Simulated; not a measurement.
# Cu2Cl4Ca4O4, PBE +U: a self-consistent calculation at fixed positions

Program: an electronic-structure code (development build), plane waves with its own PAW datasets. The cell matches entry 1550295 of the Crystallography Open Database, at 1.018 times its volume per atom.

## Input

Lengths are in Å, energies in eV and positions fractional. Keys for the starting density, mixing and convergence are left out.

```yaml
crystal:
  lattice:
    - [0.0, 3.8911539, 0.0]
    - [1.94557695, -1.94557695, 7.56104117]
    - [-3.8911539, 0.0, 15.12208235]
  atoms:
    - { symbol: Cu, position: [0.25, 0.5, 0.25], spin: 1.0 }
    - { symbol: Cu, position: [0.75, 0.5, 0.75], spin: 1.0 }
    - { symbol: Cl, position: [0.15869, 0.31738, 0.15869], spin: 0.0 }
    - { symbol: Cl, position: [0.65869, 0.31738, 0.65869], spin: 0.0 }
    - { symbol: Cl, position: [0.34131, 0.68262, 0.34131], spin: 0.0 }
    - { symbol: Cl, position: [0.84131, 0.68262, 0.84131], spin: 0.0 }
    - { symbol: Ca, position: [0.05217, 0.10434, 0.05217], spin: 0.0 }
    - { symbol: Ca, position: [0.55217, 0.10434, 0.55217], spin: 0.0 }
    - { symbol: Ca, position: [0.44783, 0.89566, 0.44783], spin: 0.0 }
    - { symbol: Ca, position: [0.94783, 0.89566, 0.94783], spin: 0.0 }
    - { symbol: O, position: [0.0, 0.0, 0.5], spin: 0.0 }
    - { symbol: O, position: [0.5, 0.0, 0.0], spin: 0.0 }
    - { symbol: O, position: [0.25, 0.5, 0.75], spin: 0.0 }
    - { symbol: O, position: [0.75, 0.5, 0.25], spin: 0.0 }
kpoints:
  mp_grid: { grid: [5, 5, 3], shift: [0.0, 0.5, 0.5] }
magnetization:
  spin_polarized: true
scf:
  occupations: { method: cold, width: 0.0406 }
hamiltonian:
  pseudopotentials: { kind: paw }
  xc: pbe
  hubbard:
    projectors: all-electron-ortho-atomic
    sites:
      - { species: Cu, l: d, u_eff: 4.17 }
      - { species: O, l: p, u_eff: 2.51 }
basis:
  ecutwfc: 420
```

## Result

- Free energy: -27119.4463 eV per cell, -1937.1033 eV per atom (its zero depends on the PAW datasets)
- Energy extrapolated to zero smearing: -27119.4463 eV per cell
- Valence electrons: 130
- k-points at the start of the run: 38 (the crystal's symmetry wasn't imposed)
- Spin: collinear
- Total spin moment of the cell: about 0.0 μB

Electrons near each atom are the smooth valence density's integral over a sphere (radii in Å: Cu 1.40, Cl 1.28, Ca 1.40, O 0.95). The spheres may overlap, only waves up to 11 Å⁻¹ are summed, and the values aren't ionic charges. The spin moments are the program's own, from other spheres that don't overlap.

| Atom | Electrons | Spin moment, μB |
|---|---|---|
| Cu 1 | 19.14 | 0.60 |
| Cu 2 | 19.14 | -0.60 |
| Cl 3 | 6.25 | 0.00 |
| Cl 4 | 6.25 | 0.00 |
| Cl 5 | 6.25 | 0.00 |
| Cl 6 | 6.25 | 0.00 |
| Ca 7 | 8.42 | 0.00 |
| Ca 8 | 8.42 | 0.00 |
| Ca 9 | 8.42 | 0.00 |
| Ca 10 | 8.42 | 0.00 |
| O 11 | 5.72 | 0.00 |
| O 12 | 5.72 | 0.00 |
| O 13 | 5.73 | -0.11 |
| O 14 | 5.73 | 0.11 |

Long-wave Fourier components of the smooth valence density, as its integral over the cell times exp(-iG·r), in electrons:

| h k l | d, Å | Re | Im |
|---|---|---|---|
| 0 1 2 | 7.561 | 51.7 | 0.00 |
| 0 2 4 | 3.780 | 26.9 | 0.00 |
| 0 0 2 | 3.768 | -18.1 | 0.00 |
| 1 0 1 | 3.768 | -18.0 | 0.00 |
| 1 -1 -1 | 3.768 | -18.0 | 0.00 |
| 0 1 0 | 3.768 | -18.1 | 0.00 |
| 0 1 4 | 3.080 | -23.8 | 0.00 |
| 1 1 3 | 3.080 | -23.8 | 0.00 |
| 1 -2 -3 | 3.080 | -23.8 | 0.00 |
| 0 2 2 | 3.080 | -23.8 | 0.00 |
| 1 0 -1 | 2.752 | 43.8 | 0.00 |
| 1 -1 1 | 2.752 | 43.8 | 0.00 |
| 1 0 3 | 2.586 | 8.37 | 0.00 |
| 1 -1 -3 | 2.586 | 8.37 | 0.00 |

This state isn't known to be the ground state.
